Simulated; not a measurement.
# O11FB4Sc4, PBEsol: a self-consistent calculation at fixed positions

Program: an electronic-structure code (development build), plane waves with its own PAW datasets. The cell is a crystal's, with a point defect. It was generated, and needn't be a real material.

## Input

Lengths are in Å, energies in eV and positions fractional. Keys for the starting density, mixing and convergence are left out.

```yaml
crystal:
  lattice:
    - [7.343489, 3.918179, -0.060718]
    - [-2.475095, 3.965404, -0.068607]
    - [-2.457236, 1.24723, 5.014996]
  atoms:
    - { symbol: O, position: [0.483556, 0.270033, 0.75292] }
    - { symbol: O, position: [0.982568, 0.775895, 0.748559] }
    - { symbol: O, position: [0.1225, 0.340285, 0.744099] }
    - { symbol: O, position: [0.626119, 0.83905, 0.749407] }
    - { symbol: F, position: [0.271467, 0.764001, 0.750967] }
    - { symbol: O, position: [0.767994, 0.265274, 0.749997] }
    - { symbol: O, position: [0.02017, 0.237898, 0.248753] }
    - { symbol: O, position: [0.522332, 0.732199, 0.250537] }
    - { symbol: O, position: [0.376392, 0.17146, 0.242784] }
    - { symbol: O, position: [0.873355, 0.67114, 0.254284] }
    - { symbol: O, position: [0.230411, 0.731123, 0.251599] }
    - { symbol: O, position: [0.730332, 0.230508, 0.252103] }
    - { symbol: B, position: [0.127787, 0.624962, 0.74975] }
    - { symbol: B, position: [0.626412, 0.13172, 0.746864] }
    - { symbol: B, position: [0.375745, 0.880345, 0.246831] }
    - { symbol: B, position: [0.874163, 0.381809, 0.240617] }
    - { symbol: Sc, position: [0.998354, 0.005871, 0.998035] }
    - { symbol: Sc, position: [0.498851, 0.505803, 0.000568] }
    - { symbol: Sc, position: [0.248058, 0.247322, 0.496291] }
    - { symbol: Sc, position: [0.752766, 0.745256, 0.498417] }
kpoints:
  mp_grid: { grid: [3, 4, 4], shift: [0.0, 0.0, 0.0] }
magnetization:
  spin_polarized: false
scf:
  occupations: { method: fermi_dirac }
  lower_state_search: "off"
hamiltonian:
  pseudopotentials: { kind: paw }
  xc: pbesol
basis:
  ecutwfc: 420
```

## Result

- Free energy: -16052.7909 eV per cell, -802.6395 eV per atom (its zero depends on the PAW datasets)
- Energy extrapolated to zero smearing: -16052.6757 eV per cell
- Valence electrons: 129
- k-points at the start of the run: 26
- Spin: not polarised

Electrons near each atom are the smooth valence density's integral over a sphere (radii in Å: O 0.95, F 0.96, B 1.15, Sc 1.40). The spheres may overlap, only waves up to 11 Å⁻¹ are summed, and the values aren't ionic charges.

| Atom | Electrons |
|---|---|
| O 1 | 5.88 |
| O 2 | 5.86 |
| O 3 | 5.92 |
| O 4 | 5.91 |
| F 5 | 6.93 |
| O 6 | 5.98 |
| O 7 | 5.90 |
| O 8 | 5.88 |
| O 9 | 5.92 |
| O 10 | 5.90 |
| O 11 | 5.90 |
| O 12 | 5.91 |
| B 13 | 5.58 |
| B 14 | 5.67 |
| B 15 | 5.32 |
| B 16 | 5.27 |
| Sc 17 | 10.01 |
| Sc 18 | 10.06 |
| Sc 19 | 10.03 |
| Sc 20 | 10.03 |

Long-wave Fourier components of the smooth valence density, as its integral over the cell times exp(-iG·r), in electrons:

| h k l | d, Å | Re | Im |
|---|---|---|---|
| 1 0 0 | 7.974 | -0.01 | -0.46 |
| 0 0 1 | 5.037 | -0.03 | 0.51 |
| 1 0 -1 | 4.925 | -1.34 | -0.14 |
| 0 1 0 | 4.280 | -0.17 | 0.59 |
| 0 1 1 | 4.183 | -0.49 | 0.11 |
| 1 -1 -1 | 4.017 | 0.40 | 2.24 |
| 2 0 0 | 3.987 | -0.70 | 0.00 |
| 1 1 0 | 3.855 | 0.83 | 0.05 |
| 1 0 1 | 3.805 | 0.00 | -0.12 |
| 1 -1 0 | 3.693 | 12.0 | 0.74 |
| 2 0 -1 | 3.664 | 13.0 | 0.92 |
| 1 1 1 | 3.455 | 12.5 | 1.73 |
| 2 -1 -1 | 3.190 | -0.06 | -0.38 |
| 2 1 0 | 2.995 | -0.66 | -0.86 |

This state isn't known to be the ground state.
